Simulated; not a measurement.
# AuEu3O6, PBE: a self-consistent calculation at fixed positions

Program: an electronic-structure code (development build), plane waves with its own PAW datasets. The cell is disordered. It was generated, and needn't be a real material.

## Input

Lengths are in Å, energies in eV and positions fractional. Keys for the starting density, mixing and convergence are left out.

```yaml
crystal:
  lattice:
    - [4.583604, 0.169424, 0.412994]
    - [-0.360991, 5.279687, -0.557729]
    - [0.044435, 0.539473, 6.449313]
  atoms:
    - { symbol: Au, position: [0.213308, 0.497471, 0.26545] }
    - { symbol: Eu, position: [0.170508, 0.48416, 0.80928] }
    - { symbol: Eu, position: [0.709519, 0.169415, 0.157305] }
    - { symbol: O, position: [0.391548, 0.061016, 0.865022] }
    - { symbol: O, position: [0.632845, 0.763712, 0.61453] }
    - { symbol: O, position: [0.826927, 0.527971, 0.482112] }
    - { symbol: O, position: [0.699863, 0.716456, 0.294749] }
    - { symbol: O, position: [0.038434, 0.936358, 0.889258] }
    - { symbol: O, position: [0.471862, 0.75637, 0.042503] }
    - { symbol: Eu, position: [0.151506, 0.978143, 0.49845] }
kpoints:
  mp_grid: { grid: [4, 4, 3], shift: [0.0, 0.0, 0.5] }
magnetization:
  spin_polarized: false
scf:
  occupations: { method: fermi_dirac }
  lower_state_search: "off"
hamiltonian:
  pseudopotentials: { kind: paw }
  xc: pbe
basis:
  ecutwfc: 420
```

## Result

- Free energy: -42825.0794 eV per cell, -4282.5079 eV per atom (its zero depends on the PAW datasets)
- Energy extrapolated to zero smearing: -42823.8826 eV per cell
- Valence electrons: 106
- k-points at the start of the run: 26
- Spin: not polarised

Electrons near each atom are the smooth valence density's integral over a sphere (radii in Å: Au 1.40, Eu 1.40, O 0.95). The spheres may overlap, only waves up to 11 Å⁻¹ are summed, and the values aren't ionic charges.

| Atom | Electrons |
|---|---|
| Au 1 | 17.99 |
| Eu 2 | 14.72 |
| Eu 3 | 14.76 |
| O 4 | 5.43 |
| O 5 | 5.44 |
| O 6 | 5.48 |
| O 7 | 5.42 |
| O 8 | 5.46 |
| O 9 | 5.44 |
| Eu 10 | 14.75 |

Long-wave Fourier components of the smooth valence density, as its integral over the cell times exp(-iG·r), in electrons:

| h k l | d, Å | Re | Im |
|---|---|---|---|
| 0 0 1 | 6.439 | -0.69 | -11.6 |
| 0 1 0 | 5.316 | -5.18 | 5.68 |
| 1 0 0 | 4.579 | 6.79 | -16.1 |
| 0 1 -1 | 4.137 | 5.27 | -15.4 |
| 0 1 1 | 4.063 | -4.82 | -1.89 |
| 1 0 1 | 3.918 | 1.08 | 5.88 |
| 1 0 -1 | 3.569 | -19.3 | -3.80 |
| 1 -1 0 | 3.537 | -5.34 | 13.4 |
| 1 1 0 | 3.405 | -4.25 | 6.77 |
| 1 -1 1 | 3.223 | -4.10 | 19.8 |
| 0 0 2 | 3.220 | -8.24 | 5.58 |
| 1 1 1 | 3.090 | 11.0 | 7.21 |
| 1 -1 -1 | 2.991 | -20.8 | 7.55 |
| 1 1 -1 | 2.937 | -4.89 | 20.7 |

This state isn't known to be the ground state.
